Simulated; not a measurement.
# In2Rb4Au7, PBE: a self-consistent calculation at fixed positions

Program: an electronic-structure code (development build), plane waves with its own PAW datasets. The cell is a slab in vacuum. It was generated, and needn't be a real material.

## Input

Lengths are in Å, energies in eV and positions fractional. Keys for the starting density, mixing and convergence are left out.

```yaml
crystal:
  lattice:
    - [11.731282, 0.0, 0.0]
    - [-1.98052, 10.144793, 0.0]
    - [0.0, 0.0, 19.81531896]
  atoms:
    - { symbol: In, position: [0.103622, 0.451944, 0.57103895] }
    - { symbol: In, position: [0.138806, 0.726861, 0.51971262] }
    - { symbol: Rb, position: [0.781208, 0.540149, 0.5591698] }
    - { symbol: Rb, position: [0.464832, 0.637259, 0.5318661] }
    - { symbol: Au, position: [0.864957, 0.020494, 0.47105311] }
    - { symbol: Au, position: [0.96066, 0.81895, 0.4994249] }
    - { symbol: Au, position: [0.751299, 0.785022, 0.43185441] }
    - { symbol: Au, position: [0.771273, 0.877308, 0.56651114] }
    - { symbol: Au, position: [0.761476, 0.247362, 0.42896105] }
    - { symbol: Au, position: [0.475186, 0.31493, 0.5196214] }
    - { symbol: Au, position: [0.973922, 0.273611, 0.49876504] }
    - { symbol: Rb, position: [0.196649, 0.08041, 0.4578171] }
    - { symbol: Rb, position: [0.521395, 0.985462, 0.47394191] }
kpoints:
  mp_grid: { grid: [2, 2, 1], shift: [0.5, 0.5, 0.0] }
magnetization:
  spin_polarized: false
scf:
  occupations: { method: fermi_dirac }
  lower_state_search: "off"
hamiltonian:
  pseudopotentials: { kind: paw }
  xc: pbe
efield:
  axis: 3
  dipole_correction: true
  amplitude: -0.076
basis:
  ecutwfc: 420
```

## Result

- Free energy: -116306.4610 eV per cell, -8946.6508 eV per atom (its zero depends on the PAW datasets)
- Energy extrapolated to zero smearing: -116306.3475 eV per cell
- Valence electrons: 195
- k-points at the start of the run: 2
- Spin: not polarised

Electrons near each atom are the smooth valence density's integral over a sphere (radii in Å: In 1.40, Rb 1.40, Au 1.40). The spheres may overlap, only waves up to 11 Å⁻¹ are summed, and the values aren't ionic charges.

| Atom | Electrons |
|---|---|
| In 1 | 11.39 |
| In 2 | 11.47 |
| Rb 3 | 7.44 |
| Rb 4 | 7.43 |
| Au 5 | 17.90 |
| Au 6 | 17.93 |
| Au 7 | 17.78 |
| Au 8 | 17.84 |
| Au 9 | 17.68 |
| Au 10 | 17.72 |
| Au 11 | 17.79 |
| Rb 12 | 7.43 |
| Rb 13 | 7.43 |

Long-wave Fourier components of the smooth valence density, as its integral over the cell times exp(-iG·r), in electrons:

| h k l | d, Å | Re | Im |
|---|---|---|---|
| 0 0 1 | 19.815 | -184 | -1.25 |
| 1 0 0 | 11.514 | 39.9 | 56.3 |
| 0 1 0 | 10.145 | 21.6 | 5.13 |
| 1 0 1 | 9.955 | -26.9 | -50.4 |
| 1 0 -1 | 9.955 | -49.1 | -51.4 |
| 0 0 2 | 9.908 | 154 | 2.25 |
| 0 1 1 | 9.030 | -27.8 | -16.8 |
| 0 1 -1 | 9.030 | -14.3 | 8.13 |
| 1 -1 0 | 8.458 | 24.4 | 18.3 |
| 1 -1 1 | 7.779 | -24.0 | -14.2 |
| 1 -1 -1 | 7.779 | -22.7 | -18.0 |
| 1 0 2 | 7.510 | 13.5 | 36.3 |
| 1 0 -2 | 7.510 | 52.7 | 36.6 |
| 0 1 2 | 7.088 | 31.3 | 25.1 |

This state isn't known to be the ground state.
